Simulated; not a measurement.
# O7Bi2Zn2, r2SCAN: a self-consistent calculation at fixed positions

Program: an electronic-structure code (development build), plane waves with its own PAW datasets. The cell is a slab in vacuum. It was generated, and needn't be a real material.

## Input

Lengths are in Å, energies in eV and positions fractional. Keys for the starting density, mixing and convergence are left out.

```yaml
crystal:
  lattice:
    - [4.96453, 0.0, 0.0]
    - [1.057371, 5.372653, 0.0]
    - [0.0, 0.0, 21.59335006]
  atoms:
    - { symbol: O, position: [0.465988, 0.238503, 0.60636029] }
    - { symbol: O, position: [0.791206, 0.856728, 0.49064522] }
    - { symbol: O, position: [0.853585, 0.467611, 0.57326683] }
    - { symbol: O, position: [0.347941, 0.019826, 0.43413131] }
    - { symbol: Bi, position: [0.116968, 0.214838, 0.39363971] }
    - { symbol: Bi, position: [0.008564, 0.660805, 0.53075716] }
    - { symbol: O, position: [0.799198, 0.361638, 0.43897492] }
    - { symbol: O, position: [0.325289, 0.509045, 0.48620843] }
    - { symbol: O, position: [0.162003, 0.858782, 0.59199615] }
    - { symbol: Zn, position: [0.599844, 0.213381, 0.51315695] }
    - { symbol: Zn, position: [0.528054, 0.672243, 0.41051394] }
kpoints:
  mp_grid: { grid: [4, 4, 1], shift: [0.0, 0.5, 0.0] }
magnetization:
  spin_polarized: false
scf:
  occupations: { method: fermi_dirac, width: 0.129 }
  lower_state_search: "off"
hamiltonian:
  pseudopotentials: { kind: paw }
  xc: r2scan
efield:
  axis: 3
  dipole_correction: true
basis:
  ecutwfc: 500
```

## Result

- Free energy: -35428.3319 eV per cell, -3220.7574 eV per atom (its zero depends on the PAW datasets)
- Energy extrapolated to zero smearing: -35428.0701 eV per cell
- Valence electrons: 96
- k-points at the start of the run: 8
- Spin: not polarised

Electrons near each atom are the smooth valence density's integral over a sphere (radii in Å: O 0.95, Bi 1.40, Zn 1.40). The spheres may overlap, only waves up to 11 Å⁻¹ are summed, and the values aren't ionic charges.

| Atom | Electrons |
|---|---|
| O 1 | 5.17 |
| O 2 | 6.12 |
| O 3 | 5.83 |
| O 4 | 6.02 |
| Bi 5 | 13.93 |
| Bi 6 | 15.07 |
| O 7 | 5.78 |
| O 8 | 5.78 |
| O 9 | 5.45 |
| Zn 10 | 11.31 |
| Zn 11 | 11.13 |

Long-wave Fourier components of the smooth valence density, as its integral over the cell times exp(-iG·r), in electrons:

| h k l | d, Å | Re | Im |
|---|---|---|---|
| 0 0 1 | 21.593 | -85.9 | -7.33 |
| 0 0 2 | 10.797 | 59.7 | 11.0 |
| 0 0 3 | 7.198 | -27.9 | -9.66 |
| 0 0 4 | 5.398 | 1.43 | 4.39 |
| 0 1 0 | 5.373 | -7.92 | -5.14 |
| 0 1 1 | 5.214 | 4.46 | 2.43 |
| 0 1 -1 | 5.214 | 11.1 | 4.00 |
| 1 0 0 | 4.871 | -0.37 | -0.66 |
| 0 1 2 | 4.810 | -2.10 | 2.93 |
| 0 1 -2 | 4.810 | -12.4 | -0.33 |
| 1 0 1 | 4.752 | -2.27 | 0.87 |
| 1 0 -1 | 4.752 | 3.21 | -3.44 |
| 1 0 2 | 4.440 | 3.64 | 0.72 |
| 1 0 -2 | 4.440 | -4.81 | 11.3 |

This state isn't known to be the ground state.
